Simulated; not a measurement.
# AuLi2Sb, a composed functional: a self-consistent calculation at fixed positions

Program: an electronic-structure code (development build), plane waves with its own PAW datasets. The cell is strained, with displaced atoms. It was generated, and needn't be a real material.

## Input

Lengths are in Å, energies in eV and positions fractional. Keys for the starting density, mixing and convergence are left out.

```yaml
crystal:
  lattice:
    - [-0.053195, 3.501486, 3.341606]
    - [3.080107, 0.019634, 3.268777]
    - [3.016167, 3.364716, 0.083575]
  atoms:
    - { symbol: Au, position: [0.765286, 0.737296, 0.708945] }
    - { symbol: Li, position: [0.487688, 0.497273, 0.51599] }
    - { symbol: Sb, position: [0.040296, 0.00566, 0.968745] }
    - { symbol: Li, position: [0.247547, 0.257294, 0.246282] }
kpoints:
  mp_grid: { grid: [5, 5, 5], shift: [0.0, 0.5, 0.5] }
magnetization:
  spin_polarized: false
scf:
  occupations: { method: fermi_dirac, width: 0.0408 }
  lower_state_search: "off"
hamiltonian:
  pseudopotentials: { kind: paw }
  xc: { exchange: r2scan, correlation: pbe }
basis:
  ecutwfc: 500
```

## Result

- Free energy: -20072.8569 eV per cell, -5018.2142 eV per atom (its zero depends on the PAW datasets)
- Energy extrapolated to zero smearing: -20072.8568 eV per cell
- Valence electrons: 40
- k-points at the start of the run: 63
- Spin: not polarised

Electrons near each atom are the smooth valence density's integral over a sphere (radii in Å: Au 1.40, Li 1.40, Sb 1.40). The spheres may overlap, only waves up to 11 Å⁻¹ are summed, and the values aren't ionic charges.

| Atom | Electrons |
|---|---|
| Au 1 | 17.94 |
| Li 2 | 2.69 |
| Sb 3 | 13.25 |
| Li 4 | 2.76 |

Long-wave Fourier components of the smooth valence density, as the integral over the cell of the density times exp(-iG·r), in electrons:

| h k l | d, Å | Re | Im |
|---|---|---|---|
| 1 0 0 | 3.841 | 9.63 | 9.05 |
| 1 1 1 | 3.759 | 11.7 | -12.3 |
| 0 1 0 | 3.739 | 7.19 | 11.3 |
| 0 0 1 | 3.641 | 4.61 | 13.4 |
| 1 0 1 | 3.419 | -3.01 | -2.80 |
| 1 1 0 | 3.261 | -3.47 | -2.30 |
| 0 1 1 | 3.073 | -2.37 | -2.62 |
| 2 1 1 | 2.417 | 19.2 | -0.91 |
| 1 -1 0 | 2.328 | 18.7 | -2.86 |
| 0 1 -1 | 2.306 | 18.4 | -3.04 |
| 1 1 2 | 2.245 | 17.1 | 4.60 |
| 1 2 1 | 2.242 | 17.6 | 1.77 |
| 1 0 -1 | 2.231 | 16.9 | -5.49 |
| 2 0 1 | 2.079 | 4.74 | -7.89 |

This state isn't known to be the ground state.
